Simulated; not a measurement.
# Sn2Al2Sr3, PBE: a self-consistent calculation at fixed positions

Program: an electronic-structure code (development build), plane waves with its own PAW datasets. The cell is strained, with displaced atoms. It was generated, and needn't be a real material.

## Input

Lengths are in Å, energies in eV and positions fractional. Keys for the starting density, mixing and convergence are left out.

```yaml
crystal:
  lattice:
    - [0.005425, -0.00432, 5.011404]
    - [4.517735, 0.033678, 0.0049]
    - [2.330808, 10.004017, -2.511901]
  atoms:
    - { symbol: Sn, position: [0.323957, 0.66752, 0.69057] }
    - { symbol: Sn, position: [0.652395, 0.342546, 0.271199] }
    - { symbol: Al, position: [0.428289, 0.082947, 0.867188] }
    - { symbol: Al, position: [0.574775, 0.891366, 0.146276] }
    - { symbol: Sr, position: [0.011999, 0.493615, 0.012752] }
    - { symbol: Sr, position: [0.191232, 0.778343, 0.383659] }
    - { symbol: Sr, position: [0.793559, 0.17762, 0.615272] }
kpoints:
  mp_grid: { grid: [4, 4, 2], shift: [0.0, 0.5, 0.5] }
magnetization:
  spin_polarized: false
scf:
  occupations: { method: fermi_dirac }
  lower_state_search: "off"
hamiltonian:
  pseudopotentials: { kind: paw }
  xc: pbe
basis:
  ecutwfc: 420
```

## Result

- Free energy: -23759.0708 eV per cell, -3394.1530 eV per atom (its zero depends on the PAW datasets)
- Energy extrapolated to zero smearing: -23759.0202 eV per cell
- Valence electrons: 64
- k-points at the start of the run: 16
- Spin: not polarised

Electrons near each atom are the smooth valence density's integral over a sphere (radii in Å: Sn 1.40, Al 1.40, Sr 1.40). The spheres may overlap, only waves up to 11 Å⁻¹ are summed, and the values aren't ionic charges.

| Atom | Electrons |
|---|---|
| Sn 1 | 12.33 |
| Sn 2 | 12.43 |
| Al 3 | 1.86 |
| Al 4 | 2.08 |
| Sr 5 | 7.97 |
| Sr 6 | 8.05 |
| Sr 7 | 8.02 |

Long-wave Fourier components of the smooth valence density, as its integral over the cell times exp(-iG·r), in electrons:

| h k l | d, Å | Re | Im |
|---|---|---|---|
| 0 0 1 | 9.984 | -7.74 | -1.69 |
| 0 0 2 | 4.992 | -11.2 | -5.82 |
| 1 0 -1 | 4.863 | -6.10 | 0.91 |
| 1 0 0 | 4.859 | -2.91 | -1.15 |
| 0 1 1 | 4.420 | -13.4 | -0.21 |
| 0 1 0 | 4.392 | -11.2 | 0.87 |
| 1 0 -2 | 4.007 | 11.7 | -2.88 |
| 1 0 1 | 4.000 | 13.9 | 2.28 |
| 0 1 2 | 3.764 | 1.49 | 2.70 |
| 0 1 -1 | 3.712 | 3.10 | -4.79 |
| 1 1 0 | 3.359 | 21.5 | 2.75 |
| 1 -1 -1 | 3.352 | 21.2 | -0.95 |
| 0 0 3 | 3.328 | 21.4 | 3.36 |
| 1 1 1 | 3.193 | -17.5 | -1.60 |

This state isn't known to be the ground state.
